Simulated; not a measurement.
# Se6Sc2Cs2, PBE: a self-consistent calculation at fixed positions

Program: an electronic-structure code (development build), plane waves with its own PAW datasets. The cell is a known structure type with other elements put in, at an estimated volume. It was generated, and needn't be a real material.

## Input

Lengths are in Å, energies in eV and positions fractional. Keys for the starting density, mixing and convergence are left out.

```yaml
crystal:
  lattice:
    - [7.304928, 0.0, 0.0]
    - [-3.652464, 6.326257, 0.0]
    - [0.0, 0.0, 6.007931]
  atoms:
    - { symbol: Se, position: [0.1611, 0.8389, 0.25] }
    - { symbol: Se, position: [0.3222, 0.1611, 0.75] }
    - { symbol: Se, position: [0.1611, 0.3222, 0.25] }
    - { symbol: Se, position: [0.8389, 0.1611, 0.75] }
    - { symbol: Se, position: [0.6778, 0.8389, 0.25] }
    - { symbol: Se, position: [0.8389, 0.6778, 0.75] }
    - { symbol: Sc, position: [0.0, 0.0, 0.0] }
    - { symbol: Sc, position: [0.0, 0.0, 0.5] }
    - { symbol: Cs, position: [0.3333, 0.6667, 0.75] }
    - { symbol: Cs, position: [0.6666, 0.3333, 0.25] }
kpoints:
  mp_grid: { grid: [3, 3, 3], shift: [0.0, 0.0, 0.0] }
magnetization:
  spin_polarized: false
scf:
  occupations: { method: fermi_dirac, width: 0.099 }
  lower_state_search: "off"
hamiltonian:
  pseudopotentials: { kind: paw }
  xc: pbe
basis:
  ecutwfc: 420
```

## Result

- Free energy: -48437.3996 eV per cell, -4843.7400 eV per atom (its zero depends on the PAW datasets)
- Energy extrapolated to zero smearing: -48437.2868 eV per cell
- Valence electrons: 136
- k-points at the start of the run: 8
- Spin: not polarised

Electrons near each atom are the smooth valence density's integral over a sphere (radii in Å: Se 1.40, Sc 1.40, Cs 1.40). The spheres may overlap, only waves up to 11 Å⁻¹ are summed, and the values aren't ionic charges.

| Atom | Electrons |
|---|---|
| Se 1 | 14.99 |
| Se 2 | 14.99 |
| Se 3 | 14.99 |
| Se 4 | 14.99 |
| Se 5 | 14.99 |
| Se 6 | 14.99 |
| Sc 7 | 10.11 |
| Sc 8 | 10.11 |
| Cs 9 | 6.69 |
| Cs 10 | 6.69 |

Long-wave Fourier components of the smooth valence density, as its integral over the cell times exp(-iG·r), in electrons:

| h k l | d, Å | Re | Im |
|---|---|---|---|
| 0 1 0 | 6.326 | 30.2 | 0.00 |
| 1 0 0 | 6.326 | 30.2 | 0.00 |
| 1 -1 0 | 6.326 | 30.2 | 0.00 |
| 0 1 1 | 4.356 | 12.0 | 0.00 |
| 0 1 -1 | 4.356 | -12.0 | 0.00 |
| 1 0 1 | 4.356 | -12.0 | 0.00 |
| 1 0 -1 | 4.356 | 12.0 | 0.00 |
| 1 -1 1 | 4.356 | 12.0 | 0.00 |
| 1 -1 -1 | 4.356 | -12.0 | 0.00 |
| 1 1 0 | 3.652 | -1.05 | 0.00 |
| 1 -2 0 | 3.652 | -1.05 | 0.00 |
| 2 -1 0 | 3.652 | -1.05 | 0.01 |
| 0 2 0 | 3.163 | -23.6 | 0.00 |
| 2 0 0 | 3.163 | -23.6 | 0.00 |

This state isn't known to be the ground state.
